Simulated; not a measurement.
# Pt2Au2Ge2, PBE: a self-consistent calculation at fixed positions

Program: an electronic-structure code (development build), plane waves with its own PAW datasets. The cell is a known structure type with other elements put in, then strained and with its atoms displaced. It was generated, and needn't be a real material.

## Input

Lengths are in Å, energies in eV and positions fractional. Keys for the starting density, mixing and convergence are left out.

```yaml
crystal:
  lattice:
    - [4.142524, 0.036808, -0.061952]
    - [-2.039385, 3.480323, -0.018532]
    - [-0.101811, -0.093948, 6.586638]
  atoms:
    - { symbol: Pt, position: [0.988661, 0.977751, 0.961991] }
    - { symbol: Pt, position: [0.006161, 0.989951, 0.455001] }
    - { symbol: Au, position: [0.322461, 0.671243, 0.25238] }
    - { symbol: Au, position: [0.694927, 0.384697, 0.785251] }
    - { symbol: Ge, position: [0.338337, 0.679091, 0.740669] }
    - { symbol: Ge, position: [0.708469, 0.375626, 0.191201] }
kpoints:
  mp_grid: { grid: [5, 5, 3], shift: [0.0, 0.0, 0.0] }
magnetization:
  spin_polarized: false
scf:
  occupations: { method: tetrahedron }
  lower_state_search: "off"
hamiltonian:
  pseudopotentials: { kind: paw }
  xc: pbe
basis:
  ecutwfc: 420
```

## Result

- Free energy: -59931.4113 eV per cell, -9988.5685 eV per atom (its zero depends on the PAW datasets)
- Valence electrons: 102
- k-points at the start of the run: 38
- Spin: not polarised

Electrons near each atom are the smooth valence density's integral over a sphere (radii in Å: Pt 1.40, Au 1.40, Ge 1.40). The spheres may overlap, only waves up to 11 Å⁻¹ are summed, and the values aren't ionic charges.

| Atom | Electrons |
|---|---|
| Pt 1 | 17.25 |
| Pt 2 | 16.92 |
| Au 3 | 18.27 |
| Au 4 | 18.44 |
| Ge 5 | 13.37 |
| Ge 6 | 13.49 |

Long-wave Fourier components of the smooth valence density, as its integral over the cell times exp(-iG·r), in electrons:

| h k l | d, Å | Re | Im |
|---|---|---|---|
| 0 0 1 | 6.582 | 7.47 | -0.27 |
| 1 0 0 | 3.591 | 6.34 | 2.22 |
| 1 -1 0 | 3.536 | 1.28 | -3.94 |
| 0 1 0 | 3.497 | -3.48 | 7.46 |
| 0 0 2 | 3.291 | -21.1 | 9.53 |
| 1 0 -1 | 3.207 | 3.94 | 9.94 |
| 1 -1 -1 | 3.130 | -6.59 | -7.31 |
| 0 1 -1 | 3.125 | -7.06 | -2.77 |
| 1 -1 1 | 3.100 | 2.19 | -4.33 |
| 1 0 1 | 3.100 | -6.29 | 5.76 |
| 0 1 1 | 3.053 | -1.29 | -5.27 |
| 1 0 -2 | 2.477 | 27.4 | -7.41 |
| 0 1 -2 | 2.431 | 35.2 | -14.1 |
| 1 -1 -2 | 2.423 | 30.7 | -12.9 |

This state isn't known to be the ground state.
